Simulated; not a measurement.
# P2Rb2H4O8, r2SCAN: a self-consistent calculation at fixed positions

Program: an electronic-structure code (development build), plane waves with its own PAW datasets. The cell is strained, with displaced atoms. It was generated, and needn't be a real material.

## Input

Lengths are in Å, energies in eV and positions fractional. Keys for the starting density, mixing and convergence are left out.

```yaml
crystal:
  lattice:
    - [6.274047, 0.035056, 4.721983]
    - [-0.009284, 6.117983, 0.060299]
    - [-1.379579, 0.046652, 4.410545]
  atoms:
    - { symbol: P, position: [0.246094, 0.747835, 0.286481] }
    - { symbol: P, position: [0.755526, 0.251338, 0.708001] }
    - { symbol: Rb, position: [0.262525, 0.249655, 0.788027] }
    - { symbol: Rb, position: [0.736797, 0.752572, 0.21483] }
    - { symbol: H, position: [0.414962, 0.745953, 0.791289] }
    - { symbol: H, position: [0.587704, 0.249384, 0.205604] }
    - { symbol: O, position: [0.398627, 0.749464, 0.000416] }
    - { symbol: O, position: [0.597065, 0.248811, 0.999271] }
    - { symbol: O, position: [0.340444, 0.748594, 0.517382] }
    - { symbol: O, position: [0.661513, 0.250948, 0.478437] }
    - { symbol: H, position: [0.999463, 0.505359, 0.500256] }
    - { symbol: H, position: [0.99947, 0.998674, 0.505611] }
    - { symbol: O, position: [0.13003, 0.550497, 0.288324] }
    - { symbol: O, position: [0.869102, 0.05199, 0.713872] }
    - { symbol: O, position: [0.872974, 0.449307, 0.709593] }
    - { symbol: O, position: [0.134739, 0.947406, 0.284577] }
kpoints:
  mp_grid: { grid: [3, 3, 4], shift: [0.5, 0.0, 0.5] }
magnetization:
  spin_polarized: false
scf:
  occupations: { method: gaussian, width: 0.0844 }
  lower_state_search: "off"
hamiltonian:
  pseudopotentials: { kind: paw }
  xc: r2scan
basis:
  ecutwfc: 500
```

## Result

- Free energy: -12695.4963 eV per cell, -793.4685 eV per atom (its zero depends on the PAW datasets)
- Energy extrapolated to zero smearing: -12695.4963 eV per cell
- Valence electrons: 80
- k-points at the start of the run: 18
- Spin: not polarised

Electrons near each atom are the smooth valence density's integral over a sphere (radii in Å: P 1.39, Rb 1.40, H 0.66, O 0.95). The spheres may overlap, only waves up to 11 Å⁻¹ are summed, and the values aren't ionic charges.

| Atom | Electrons |
|---|---|
| P 1 | 10.87 |
| P 2 | 10.52 |
| Rb 3 | 7.46 |
| Rb 4 | 7.46 |
| H 5 | 1.15 |
| H 6 | 1.15 |
| O 7 | 6.24 |
| O 8 | 6.20 |
| O 9 | 5.98 |
| O 10 | 5.99 |
| H 11 | 0.86 |
| H 12 | 0.78 |
| O 13 | 6.03 |
| O 14 | 6.03 |
| O 15 | 6.01 |
| O 16 | 6.03 |

Long-wave Fourier components of the smooth valence density, as the integral over the cell of the density times exp(-iG·r), in electrons:

| h k l | d, Å | Re | Im |
|---|---|---|---|
| 1 0 0 | 7.398 | -0.54 | -0.28 |
| 0 1 0 | 6.117 | -0.07 | 0.05 |
| 1 1 0 | 4.720 | 14.6 | 0.09 |
| 1 -1 0 | 4.708 | -15.0 | 0.19 |
| 1 0 1 | 4.462 | -15.5 | -0.10 |
| 0 0 1 | 4.353 | -4.49 | -0.20 |
| 2 0 0 | 3.699 | -15.7 | 0.17 |
| 1 1 1 | 3.640 | -1.81 | 0.09 |
| 0 1 1 | 3.577 | 18.2 | -0.09 |
| 1 -1 1 | 3.571 | 1.92 | 0.12 |
| 0 1 -1 | 3.517 | -17.2 | 0.01 |
| 2 0 1 | 3.446 | -17.3 | 0.42 |
| 1 0 -1 | 3.299 | -0.62 | -0.53 |
| 2 1 0 | 3.169 | -11.3 | -0.30 |

This state isn't known to be the ground state.
